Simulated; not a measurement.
# Zr2Pd4O8, PBE: a self-consistent calculation at fixed positions

Program: an electronic-structure code (development build), plane waves with its own PAW datasets. The cell is a known structure type with other elements put in, then strained and with its atoms displaced. It was generated, and needn't be a real material.

## Input

Lengths are in Å, energies in eV and positions fractional. Keys for the starting density, mixing and convergence are left out.

```yaml
crystal:
  lattice:
    - [-0.014134, 5.678786, -0.007084]
    - [5.731382, -0.014134, -0.021441]
    - [2.876608, 2.838268, -4.838537]
  atoms:
    - { symbol: Zr, position: [0.374401, 0.121401, 0.752795] }
    - { symbol: Zr, position: [0.614781, 0.872843, 0.25651] }
    - { symbol: Pd, position: [0.497409, 0.505756, 0.002783] }
    - { symbol: Pd, position: [0.997244, 0.495415, 0.507559] }
    - { symbol: Pd, position: [0.002474, 0.504367, 0.998839] }
    - { symbol: Pd, position: [0.998552, 0.999072, 0.496479] }
    - { symbol: O, position: [0.373604, 0.476765, 0.350788] }
    - { symbol: O, position: [0.976814, 0.28282, 0.848524] }
    - { symbol: O, position: [0.780104, 0.166956, 0.352249] }
    - { symbol: O, position: [0.669633, 0.872861, 0.850251] }
    - { symbol: O, position: [0.63425, 0.523878, 0.648001] }
    - { symbol: O, position: [0.017808, 0.720613, 0.151058] }
    - { symbol: O, position: [0.218139, 0.830285, 0.649423] }
    - { symbol: O, position: [0.328164, 0.125373, 0.149727] }
kpoints:
  mp_grid: { grid: [4, 4, 4], shift: [0.5, 0.5, 0.0] }
magnetization:
  spin_polarized: false
scf:
  occupations: { method: fermi_dirac }
  lower_state_search: "off"
hamiltonian:
  pseudopotentials: { kind: paw }
  xc: pbe
basis:
  ecutwfc: 420
```

## Result

- Free energy: -40797.8400 eV per cell, -2914.1314 eV per atom (its zero depends on the PAW datasets)
- Energy extrapolated to zero smearing: -40797.8175 eV per cell
- Valence electrons: 144
- k-points at the start of the run: 32
- Spin: not polarised

Electrons near each atom are the smooth valence density's integral over a sphere (radii in Å: Zr 1.40, Pd 1.40, O 0.95). The spheres may overlap, only waves up to 11 Å⁻¹ are summed, and the values aren't ionic charges.

| Atom | Electrons |
|---|---|
| Zr 1 | 9.71 |
| Zr 2 | 9.72 |
| Pd 3 | 18.16 |
| Pd 4 | 18.27 |
| Pd 5 | 18.19 |
| Pd 6 | 18.28 |
| O 7 | 5.77 |
| O 8 | 5.77 |
| O 9 | 5.77 |
| O 10 | 5.77 |
| O 11 | 5.76 |
| O 12 | 5.75 |
| O 13 | 5.78 |
| O 14 | 5.75 |

Long-wave Fourier components of the smooth valence density, as its integral over the cell times exp(-iG·r), in electrons:

| h k l | d, Å | Re | Im |
|---|---|---|---|
| 0 1 1 | 4.944 | -18.0 | 0.17 |
| 0 1 0 | 4.911 | -17.7 | 0.96 |
| 1 0 1 | 4.899 | -18.3 | -0.02 |
| 1 0 0 | 4.889 | 17.7 | -0.17 |
| 0 0 1 | 4.824 | -0.38 | 0.24 |
| 1 -1 0 | 4.044 | -0.59 | 0.51 |
| 1 1 1 | 4.024 | -0.26 | -0.70 |
| 1 -1 -1 | 3.104 | -7.49 | 1.26 |
| 1 1 2 | 3.101 | 7.10 | 1.11 |
| 1 -1 1 | 3.094 | 6.91 | -1.31 |
| 1 1 0 | 3.079 | -7.40 | -0.83 |
| 0 2 1 | 2.866 | -9.14 | -1.91 |
| 2 0 1 | 2.839 | 9.37 | -0.94 |
| 0 1 2 | 2.814 | -19.5 | 2.41 |

This state isn't known to be the ground state.
